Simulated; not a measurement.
# Cs2H4Li, r2SCAN: a self-consistent calculation at fixed positions

Program: an electronic-structure code (development build), plane waves with its own PAW datasets. The cell is a known structure type with other elements put in, at an estimated volume. It was generated, and needn't be a real material.

## Input

Lengths are in Å, energies in eV and positions fractional. Keys for the starting density, mixing and convergence are left out.

```yaml
crystal:
  lattice:
    - [0.0, 4.318071, 0.0]
    - [4.318071, 0.0, 0.0]
    - [2.159036, 2.159036, -7.370803]
  atoms:
    - { symbol: Cs, position: [0.358, 0.358, 0.284] }
    - { symbol: Cs, position: [0.642, 0.642, 0.716] }
    - { symbol: H, position: [0.5, 0.0, 0.0] }
    - { symbol: H, position: [0.0, 0.5, 0.0] }
    - { symbol: Li, position: [0.0, 0.0, 0.0] }
    - { symbol: H, position: [0.137, 0.137, 0.726] }
    - { symbol: H, position: [0.863, 0.863, 0.274] }
kpoints:
  mp_grid: { grid: [4, 4, 3], shift: [0.0, 0.0, 0.0] }
magnetization:
  spin_polarized: false
scf:
  occupations: { method: fermi_dirac }
  lower_state_search: "off"
hamiltonian:
  pseudopotentials: { kind: paw }
  xc: r2scan
basis:
  ecutwfc: 500
```

## Result

- Free energy: -11640.5514 eV per cell, -1662.9359 eV per atom (its zero depends on the PAW datasets)
- Energy extrapolated to zero smearing: -11640.5015 eV per cell
- Valence electrons: 25
- k-points at the start of the run: 17
- Spin: not polarised

Electrons near each atom are the smooth valence density's integral over a sphere (radii in Å: Cs 1.40, H 0.66, Li 1.40). The spheres may overlap, only waves up to 11 Å⁻¹ are summed, and the values aren't ionic charges.

| Atom | Electrons |
|---|---|
| Cs 1 | 6.70 |
| Cs 2 | 6.70 |
| H 3 | 0.58 |
| H 4 | 0.58 |
| Li 5 | 2.63 |
| H 6 | 0.59 |
| H 7 | 0.59 |

Long-wave Fourier components of the smooth valence density, as its integral over the cell times exp(-iG·r), in electrons:

| h k l | d, Å | Re | Im |
|---|---|---|---|
| 0 0 1 | 7.371 | 1.39 | 0.00 |
| 0 1 0 | 4.144 | -2.68 | 0.00 |
| 0 1 1 | 4.144 | -2.68 | 0.00 |
| 1 0 0 | 4.144 | -2.68 | 0.00 |
| 1 0 1 | 4.144 | -2.68 | 0.00 |
| 0 0 2 | 3.685 | -5.66 | 0.00 |
| 0 1 2 | 3.244 | 6.71 | 0.00 |
| 1 0 2 | 3.244 | 6.71 | 0.00 |
| 0 1 -1 | 3.244 | 6.71 | 0.00 |
| 1 0 -1 | 3.244 | 6.71 | 0.00 |
| 1 1 1 | 3.053 | 8.12 | 0.00 |
| 1 -1 0 | 3.053 | 8.12 | 0.00 |
| 1 1 0 | 2.821 | -1.08 | 0.00 |
| 1 1 2 | 2.821 | -1.08 | 0.00 |

This state isn't known to be the ground state.
